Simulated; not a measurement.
# Sc2Si2Na2, HSE06: a self-consistent calculation at fixed positions

Program: an electronic-structure code (development build), plane waves with its own PAW datasets. The cell is a known structure type with other elements put in, at an estimated volume. It was generated, and needn't be a real material.

## Input

Lengths are in Å, energies in eV and positions fractional. Keys for the starting density, mixing and convergence are left out.

```yaml
crystal:
  lattice:
    - [0.0, 4.126099, 0.0]
    - [4.126099, 0.0, 0.0]
    - [2.06305, 2.06305, -7.544314]
  atoms:
    - { symbol: Sc, position: [0.5, 0.0, 0.0] }
    - { symbol: Sc, position: [0.0, 0.5, 0.0] }
    - { symbol: Si, position: [0.12, 0.12, 0.76] }
    - { symbol: Si, position: [0.88, 0.88, 0.24] }
    - { symbol: Na, position: [0.3249, 0.3249, 0.3502] }
    - { symbol: Na, position: [0.6751, 0.6751, 0.6498] }
kpoints:
  mp_grid: { grid: [3, 3, 2], shift: [0, 0, 0] }
magnetization:
  spin_polarized: false
scf:
  occupations: { method: fermi_dirac }
hamiltonian:
  pseudopotentials: { kind: paw }
  xc: hse06
basis:
  ecutwfc: 420
```

## Result

The hybrid ran on the mesh above. Its free energy and density were then corrected to a 5×5×3 mesh, by adding the change that a PBE run showed between the two meshes.

- Free energy: -8517.2145 eV per cell, -1419.5358 eV per atom (its zero depends on the PAW datasets)
- Valence electrons: 48
- k-points at the start of the run: 8
- Spin: not polarised

Electrons near each atom are the smooth valence density's integral over a sphere (radii in Å: Sc 1.40, Si 1.40, Na 1.40). The spheres may overlap, only waves up to 11 Å⁻¹ are summed, and the values aren't ionic charges.

| Atom | Electrons |
|---|---|
| Sc 1 | 9.67 |
| Sc 2 | 9.67 |
| Si 3 | 3.26 |
| Si 4 | 3.26 |
| Na 5 | 8.35 |
| Na 6 | 8.35 |

Long-wave Fourier components of the smooth valence density, as its integral over the cell times exp(-iG·r), in electrons:

| h k l | d, Å | Re | Im |
|---|---|---|---|
| 0 0 1 | 7.544 | 10.2 | 0.00 |
| 0 1 0 | 3.980 | -3.72 | 0.00 |
| 0 1 1 | 3.980 | -3.72 | 0.00 |
| 1 0 1 | 3.980 | -3.72 | 0.00 |
| 1 0 0 | 3.980 | -3.72 | 0.00 |
| 0 0 2 | 3.772 | 6.71 | 0.00 |
| 0 1 2 | 3.190 | 11.9 | 0.00 |
| 0 1 -1 | 3.190 | 11.9 | 0.00 |
| 1 0 2 | 3.190 | 11.9 | 0.00 |
| 1 0 -1 | 3.190 | 11.9 | 0.00 |
| 1 1 1 | 2.918 | 2.95 | 0.00 |
| 1 -1 0 | 2.918 | 2.95 | 0.00 |
| 1 1 2 | 2.721 | -18.8 | 0.00 |
| 1 -1 1 | 2.721 | -18.8 | 0.00 |

This state isn't known to be the ground state.
